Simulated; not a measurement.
# Pd2Co2O4, HSE06: a self-consistent calculation at fixed positions

Program: an electronic-structure code (development build), plane waves with its own PAW datasets. The cell is strained, with displaced atoms. It was generated, and needn't be a real material.

## Input

Lengths are in Å, energies in eV and positions fractional. Keys for the starting density, mixing and convergence are left out.

```yaml
crystal:
  lattice:
    - [4.324145, 2.49534, 0.045866]
    - [-1.42139, 2.460713, 0.008477]
    - [1.480545, 0.874896, 6.066707]
  atoms:
    - { symbol: Pd, position: [0.977916, 0.074594, 0.997337] }
    - { symbol: Pd, position: [0.478516, 0.471472, 0.98946] }
    - { symbol: Co, position: [0.999388, 0.479003, 0.506725] }
    - { symbol: Co, position: [0.469301, 0.94895, 0.533813] }
    - { symbol: O, position: [0.379687, 0.509821, 0.332144] }
    - { symbol: O, position: [0.848472, 0.969426, 0.3566] }
    - { symbol: O, position: [0.108283, 0.98497, 0.674993] }
    - { symbol: O, position: [0.615064, 0.437919, 0.671548] }
kpoints:
  mp_grid: { grid: [2, 4, 2], shift: [0, 0, 0] }
magnetization:
  spin_polarized: false
scf:
  occupations: { method: fermi_dirac }
hamiltonian:
  pseudopotentials: { kind: paw }
  xc: hse06
basis:
  ecutwfc: 420
```

## Result

The hybrid ran on the mesh above. Its free energy and density were then corrected to a 4×6×3 mesh, by adding the change that a PBE run showed between the two meshes.

- Free energy: -26464.4979 eV per cell, -3308.0622 eV per atom (its zero depends on the PAW datasets)
- Valence electrons: 94
- k-points at the start of the run: 12
- Spin: not polarised

Electrons near each atom are the smooth valence density's integral over a sphere (radii in Å: Pd 1.40, Co 1.39, O 0.95). The spheres may overlap, only waves up to 11 Å⁻¹ are summed, and the values aren't ionic charges.

| Atom | Electrons |
|---|---|
| Pd 1 | 17.30 |
| Pd 2 | 17.42 |
| Co 3 | 17.59 |
| Co 4 | 17.88 |
| O 5 | 5.70 |
| O 6 | 5.69 |
| O 7 | 5.83 |
| O 8 | 5.80 |

Long-wave Fourier components of the smooth valence density, as its integral over the cell times exp(-iG·r), in electrons:

| h k l | d, Å | Re | Im |
|---|---|---|---|
| 0 0 1 | 6.051 | -10.1 | 5.83 |
| 1 0 0 | 4.791 | -0.37 | -1.84 |
| 1 0 1 | 4.408 | 0.24 | -0.29 |
| 1 0 -1 | 3.328 | -1.19 | 3.28 |
| 0 0 2 | 3.025 | 38.8 | -3.33 |
| 1 0 2 | 2.962 | 0.70 | 1.23 |
| 0 1 0 | 2.842 | -1.27 | -4.86 |
| 0 1 1 | 2.578 | 0.60 | -6.47 |
| 0 1 -1 | 2.566 | -2.01 | -10.4 |
| 2 0 1 | 2.479 | 9.11 | 5.75 |
| 1 -1 0 | 2.446 | 5.03 | 7.14 |
| 1 1 0 | 2.442 | 8.58 | -4.57 |
| 2 0 0 | 2.395 | 39.3 | 9.11 |
| 1 1 1 | 2.391 | 40.9 | 5.27 |

This state isn't known to be the ground state.
